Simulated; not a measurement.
# Cr2Ru2S4O2, a composed functional: a self-consistent calculation at fixed positions

Program: an electronic-structure code (development build), plane waves with its own PAW datasets. The cell is a known structure type with other elements put in, then strained and with its atoms displaced. It was generated, and needn't be a real material.

## Input

Lengths are in Å, energies in eV and positions fractional. Keys for the starting density, mixing and convergence are left out.

```yaml
crystal:
  lattice:
    - [-0.000757, 0.082965, 3.548992]
    - [0.167482, -7.677718, -0.178143]
    - [5.558909, -0.073038, 1.773318]
  atoms:
    - { symbol: Cr, position: [0.484668, 0.489324, 0.032315] }
    - { symbol: Cr, position: [0.983815, 0.003567, 0.993159] }
    - { symbol: Ru, position: [0.267727, 0.78689, 0.440654] }
    - { symbol: Ru, position: [0.700612, 0.224801, 0.536466] }
    - { symbol: S, position: [0.584818, 0.793108, 0.864135] }
    - { symbol: S, position: [0.478866, 0.174825, 0.086862] }
    - { symbol: O, position: [0.839026, 0.940203, 0.335194] }
    - { symbol: O, position: [0.155194, 0.085423, 0.644914] }
    - { symbol: S, position: [0.890921, 0.514011, 0.284944] }
    - { symbol: S, position: [0.12907, 0.48049, 0.750847] }
kpoints:
  mp_grid: { grid: [5, 3, 3], shift: [0.5, 0.0, 0.5] }
magnetization:
  spin_polarized: false
scf:
  occupations: { method: fermi_dirac, width: 0.0671 }
  lower_state_search: "off"
hamiltonian:
  pseudopotentials: { kind: paw }
  xc: { exchange: { rpbe: 0.15, slater: 0.85 }, correlation: vwn5 }
basis:
  ecutwfc: 420
```

## Result

- Free energy: -22864.7024 eV per cell, -2286.4702 eV per atom (its zero depends on the PAW datasets)
- Energy extrapolated to zero smearing: -22864.5798 eV per cell
- Valence electrons: 96
- k-points at the start of the run: 23
- Spin: not polarised

Electrons near each atom are the smooth valence density's integral over a sphere (radii in Å: Cr 1.40, Ru 1.40, S 1.32, O 0.95). The spheres may overlap, only waves up to 11 Å⁻¹ are summed, and the values aren't ionic charges.

| Atom | Electrons |
|---|---|
| Cr 1 | 13.71 |
| Cr 2 | 13.81 |
| Ru 3 | 14.63 |
| Ru 4 | 14.72 |
| S 5 | 5.22 |
| S 6 | 5.40 |
| O 7 | 5.53 |
| O 8 | 5.53 |
| S 9 | 5.39 |
| S 10 | 5.24 |

Long-wave Fourier components of the smooth valence density, as its integral over the cell times exp(-iG·r), in electrons:

| h k l | d, Å | Re | Im |
|---|---|---|---|
| 0 1 0 | 7.666 | 9.25 | -1.99 |
| 0 0 1 | 5.556 | -1.71 | -2.95 |
| 0 1 1 | 4.592 | 0.37 | 1.04 |
| 0 1 -1 | 4.410 | -13.2 | -1.59 |
| 0 2 0 | 3.833 | 7.93 | 0.70 |
| 1 0 1 | 3.379 | -0.51 | 2.14 |
| 1 0 0 | 3.377 | -0.51 | 0.59 |
| 0 2 1 | 3.220 | 35.3 | -2.93 |
| 1 -1 0 | 3.158 | 3.17 | -0.07 |
| 1 -1 1 | 3.129 | 29.7 | 5.15 |
| 0 2 -1 | 3.094 | 24.6 | 2.11 |
| 1 1 1 | 3.057 | 3.51 | -1.39 |
| 1 1 0 | 3.027 | 29.9 | 3.93 |
| 0 0 2 | 2.778 | 25.0 | 0.14 |

This state isn't known to be the ground state.
